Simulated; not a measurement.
# Ni5Te10, PBE: a self-consistent calculation at fixed positions

Program: an electronic-structure code (development build), plane waves with its own PAW datasets. The cell is a slab in vacuum. It was generated, and needn't be a real material.

## Input

Lengths are in Å, energies in eV and positions fractional. Keys for the starting density, mixing and convergence are left out.

```yaml
crystal:
  lattice:
    - [5.282426, 0.0, 0.0]
    - [0.061719, -3.734945, 0.0]
    - [0.0, 0.0, 26.440814]
  atoms:
    - { symbol: Ni, position: [0.02049, 0.088253, 0.01991] }
    - { symbol: Ni, position: [0.043664, 0.511291, 0.146574] }
    - { symbol: Ni, position: [0.079177, 0.026006, 0.270995] }
    - { symbol: Ni, position: [0.099626, 0.481337, 0.401501] }
    - { symbol: Ni, position: [0.15086, 0.955101, 0.528605] }
    - { symbol: Te, position: [0.280204, 0.57808, 0.066753] }
    - { symbol: Te, position: [0.293091, 0.047335, 0.186377] }
    - { symbol: Te, position: [0.349735, 0.4824, 0.318819] }
    - { symbol: Te, position: [0.383138, 0.983324, 0.44148] }
    - { symbol: Te, position: [0.424095, 0.452399, 0.564159] }
    - { symbol: Te, position: [0.79062, 0.058113, 0.107804] }
    - { symbol: Te, position: [0.81857, 0.55039, 0.229578] }
    - { symbol: Te, position: [0.875492, 0.985163, 0.36063] }
    - { symbol: Te, position: [0.920815, 0.453248, 0.484032] }
    - { symbol: Te, position: [0.997457, 0.90064, 0.614434] }
kpoints:
  mp_grid: { grid: [4, 5, 1], shift: [0.5, 0.0, 0.0] }
magnetization:
  spin_polarized: false
scf:
  occupations: { method: fermi_dirac }
  lower_state_search: "off"
hamiltonian:
  pseudopotentials: { kind: paw }
  xc: pbe
basis:
  ecutwfc: 420
```

## Result

- Free energy: -98997.9392 eV per cell, -6599.8626 eV per atom (its zero depends on the PAW datasets)
- Energy extrapolated to zero smearing: -98997.7841 eV per cell
- Valence electrons: 250
- k-points at the start of the run: 10
- Spin: not polarised

Electrons near each atom are the smooth valence density's integral over a sphere (radii in Å: Ni 1.38, Te 1.40). The spheres may overlap, only waves up to 11 Å⁻¹ are summed, and the values aren't ionic charges.

| Atom | Electrons |
|---|---|
| Ni 1 | 17.28 |
| Ni 2 | 18.19 |
| Ni 3 | 17.85 |
| Ni 4 | 18.14 |
| Ni 5 | 18.07 |
| Te 6 | 14.11 |
| Te 7 | 14.17 |
| Te 8 | 14.09 |
| Te 9 | 14.10 |
| Te 10 | 14.04 |
| Te 11 | 14.13 |
| Te 12 | 14.15 |
| Te 13 | 14.17 |
| Te 14 | 14.20 |
| Te 15 | 14.01 |

Long-wave Fourier components of the smooth valence density, as its integral over the cell times exp(-iG·r), in electrons:

| h k l | d, Å | Re | Im |
|---|---|---|---|
| 0 0 1 | 26.441 | -44.8 | -105 |
| 0 0 2 | 13.220 | 32.1 | -34.1 |
| 0 0 3 | 8.814 | -15.4 | -7.50 |
| 0 0 4 | 6.610 | -3.25 | -24.6 |
| 0 0 5 | 5.288 | 10.8 | -0.78 |
| 1 0 0 | 5.282 | 76.5 | -47.7 |
| 1 0 1 | 5.179 | -15.7 | -14.0 |
| 1 0 -1 | 5.179 | 13.4 | 49.1 |
| 1 0 2 | 4.905 | 5.96 | -28.2 |
| 1 0 -2 | 4.905 | 10.0 | -4.52 |
| 1 0 3 | 4.530 | 7.44 | -0.91 |
| 1 0 -3 | 4.530 | 3.68 | 7.88 |
| 0 0 6 | 4.407 | -5.32 | -9.55 |
| 1 0 4 | 4.126 | -9.65 | -6.18 |

This state isn't known to be the ground state.
